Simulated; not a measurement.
# Cl4Se4Nb2, a composed functional: a self-consistent calculation at fixed positions

Program: an electronic-structure code (development build), plane waves with its own PAW datasets. The cell is strained, with displaced atoms. It was generated, and needn't be a real material.

## Input

Lengths are in Å, energies in eV and positions fractional. Keys for the starting density, mixing and convergence are left out.

```yaml
crystal:
  lattice:
    - [6.33271, -0.01726, -0.025353]
    - [-3.177588, 5.664554, -0.038057]
    - [-2.667171, 1.717571, 6.388878]
  atoms:
    - { symbol: Cl, position: [0.579625, 0.35604, 0.228503] }
    - { symbol: Cl, position: [0.403741, 0.642107, 0.798041] }
    - { symbol: Se, position: [0.952318, 0.118869, 0.669979] }
    - { symbol: Se, position: [0.051936, 0.894291, 0.371885] }
    - { symbol: Cl, position: [0.144887, 0.498303, 0.215812] }
    - { symbol: Cl, position: [0.857729, 0.501835, 0.756268] }
    - { symbol: Se, position: [0.293411, 0.033847, 0.796148] }
    - { symbol: Se, position: [0.694522, 0.97582, 0.104649] }
    - { symbol: Nb, position: [0.125125, 0.272169, 0.981309] }
    - { symbol: Nb, position: [0.846993, 0.745659, 0.96385] }
kpoints:
  mp_grid: { grid: [2, 2, 2], shift: [0, 0, 0] }
magnetization:
  spin_polarized: false
scf:
  occupations: { method: fermi_dirac }
hamiltonian:
  pseudopotentials: { kind: paw }
  xc: { exchange: pbe, correlation: pbe, exx: { coeff: 0.084 } }
basis:
  ecutwfc: 420
```

## Result

The hybrid ran on the mesh above. Its free energy and density were then corrected to a 4×4×3 mesh, by adding the change that a PBE run showed between the two meshes.

- Free energy: -35309.6436 eV per cell, -3530.9644 eV per atom (its zero depends on the PAW datasets)
- Valence electrons: 118
- k-points at the start of the run: 8
- Spin: not polarised

Electrons near each atom are the smooth valence density's integral over a sphere (radii in Å: Cl 1.28, Se 1.40, Nb 1.40). The spheres may overlap, only waves up to 11 Å⁻¹ are summed, and the values aren't ionic charges.

| Atom | Electrons |
|---|---|
| Cl 1 | 6.21 |
| Cl 2 | 6.37 |
| Se 3 | 15.32 |
| Se 4 | 14.83 |
| Cl 5 | 6.22 |
| Cl 6 | 6.29 |
| Se 7 | 15.05 |
| Se 8 | 14.99 |
| Nb 9 | 11.32 |
| Nb 10 | 11.18 |

Long-wave Fourier components of the smooth valence density, as its integral over the cell times exp(-iG·r), in electrons:

| h k l | d, Å | Re | Im |
|---|---|---|---|
| 0 0 1 | 6.393 | 24.2 | 10.7 |
| 0 1 0 | 5.476 | 28.6 | -1.72 |
| 1 0 0 | 5.362 | 28.5 | -0.10 |
| 1 -1 -1 | 5.190 | 1.27 | 9.47 |
| 1 -1 0 | 4.963 | 19.4 | 2.25 |
| 0 1 1 | 4.794 | 6.66 | 5.26 |
| 1 0 -1 | 4.682 | -18.2 | 2.90 |
| 0 1 -1 | 3.724 | -9.98 | -4.79 |
| 1 0 1 | 3.704 | 0.75 | 9.97 |
| 1 -1 -2 | 3.480 | -24.2 | 2.41 |
| 1 -1 1 | 3.279 | 1.77 | 13.0 |
| 1 -2 -1 | 3.239 | -6.59 | 6.19 |
| 1 1 0 | 3.233 | 1.10 | -1.15 |
| 0 0 2 | 3.197 | -13.7 | 1.79 |

This state isn't known to be the ground state.
